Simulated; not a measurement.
# Pb4O4H2I2, a composed functional: a self-consistent calculation at fixed positions

Program: an electronic-structure code (development build), plane waves with its own PAW datasets. The cell matches entry 9017630 of the Crystallography Open Database, at 1.009 times its volume per atom.

## Input

Lengths are in Å, energies in eV and positions fractional. Keys for the starting density, mixing and convergence are left out.

```yaml
crystal:
  lattice:
    - [0.0, 4.109885, 0.0]
    - [6.876222, -2.054943, 0.0]
    - [3.388522, 0.0, -8.99595]
  atoms:
    - { symbol: Pb, position: [0.65087, 0.30174, 0.46014] }
    - { symbol: Pb, position: [0.34913, 0.69826, 0.53986] }
    - { symbol: Pb, position: [0.66367, 0.32734, 0.85829] }
    - { symbol: Pb, position: [0.33633, 0.67266, 0.14171] }
    - { symbol: O, position: [0.7482, 0.4964, 0.612] }
    - { symbol: O, position: [0.2518, 0.5036, 0.388] }
    - { symbol: O, position: [0.7387, 0.4774, 0.172] }
    - { symbol: O, position: [0.2613, 0.5226, 0.828] }
    - { symbol: H, position: [0.6907, 0.3814, 0.1164] }
    - { symbol: H, position: [0.3093, 0.6186, 0.8836] }
    - { symbol: I, position: [0.49248, 0.98496, 0.7671] }
    - { symbol: I, position: [0.50752, 0.01504, 0.2329] }
kpoints:
  mp_grid: { grid: [5, 3, 2], shift: [0.5, 0.5, 0.5] }
magnetization:
  spin_polarized: false
scf:
  occupations: { method: methfessel_paxton, width: 0.043 }
  lower_state_search: "off"
hamiltonian:
  pseudopotentials: { kind: paw }
  xc: { exchange: r2scan, correlation: pbesol }
basis:
  ecutwfc: 500
```

## Result

- Free energy: -65129.2259 eV per cell, -5427.4355 eV per atom (its zero depends on the PAW datasets)
- Energy extrapolated to zero smearing: -65129.2259 eV per cell
- Valence electrons: 116
- k-points at the start of the run: 15
- Spin: not polarised

Electrons near each atom are the smooth valence density's integral over a sphere (radii in Å: Pb 1.40, O 0.95, H 0.66, I 1.40). The spheres may overlap, only waves up to 11 Å⁻¹ are summed, and the values aren't ionic charges.

| Atom | Electrons |
|---|---|
| Pb 1 | 11.91 |
| Pb 2 | 11.91 |
| Pb 3 | 11.99 |
| Pb 4 | 11.99 |
| O 5 | 5.68 |
| O 6 | 5.68 |
| O 7 | 5.85 |
| O 8 | 5.85 |
| H 9 | 1.03 |
| H 10 | 1.03 |
| I 11 | 15.25 |
| I 12 | 15.25 |

Long-wave Fourier components of the smooth valence density, as its integral over the cell times exp(-iG·r), in electrons:

| h k l | d, Å | Re | Im |
|---|---|---|---|
| 0 0 1 | 8.996 | -7.35 | 0.00 |
| 0 1 0 | 6.435 | -12.8 | 0.00 |
| 0 1 1 | 6.411 | 11.8 | 0.00 |
| 0 1 -1 | 4.532 | 0.75 | 0.00 |
| 0 1 2 | 4.507 | -1.55 | 0.00 |
| 0 0 2 | 4.498 | -16.3 | 0.00 |
| 1 0 0 | 3.915 | -46.6 | 0.00 |
| 1 -1 0 | 3.915 | -46.6 | 0.00 |
| 1 0 1 | 3.740 | -2.97 | 0.00 |
| 1 -1 -1 | 3.740 | -2.98 | 0.00 |
| 1 0 -1 | 3.457 | 4.98 | 0.00 |
| 1 -1 1 | 3.457 | 4.98 | 0.00 |
| 0 2 1 | 3.438 | -3.05 | 0.00 |
| 0 2 0 | 3.217 | 17.9 | 0.00 |

This state isn't known to be the ground state.
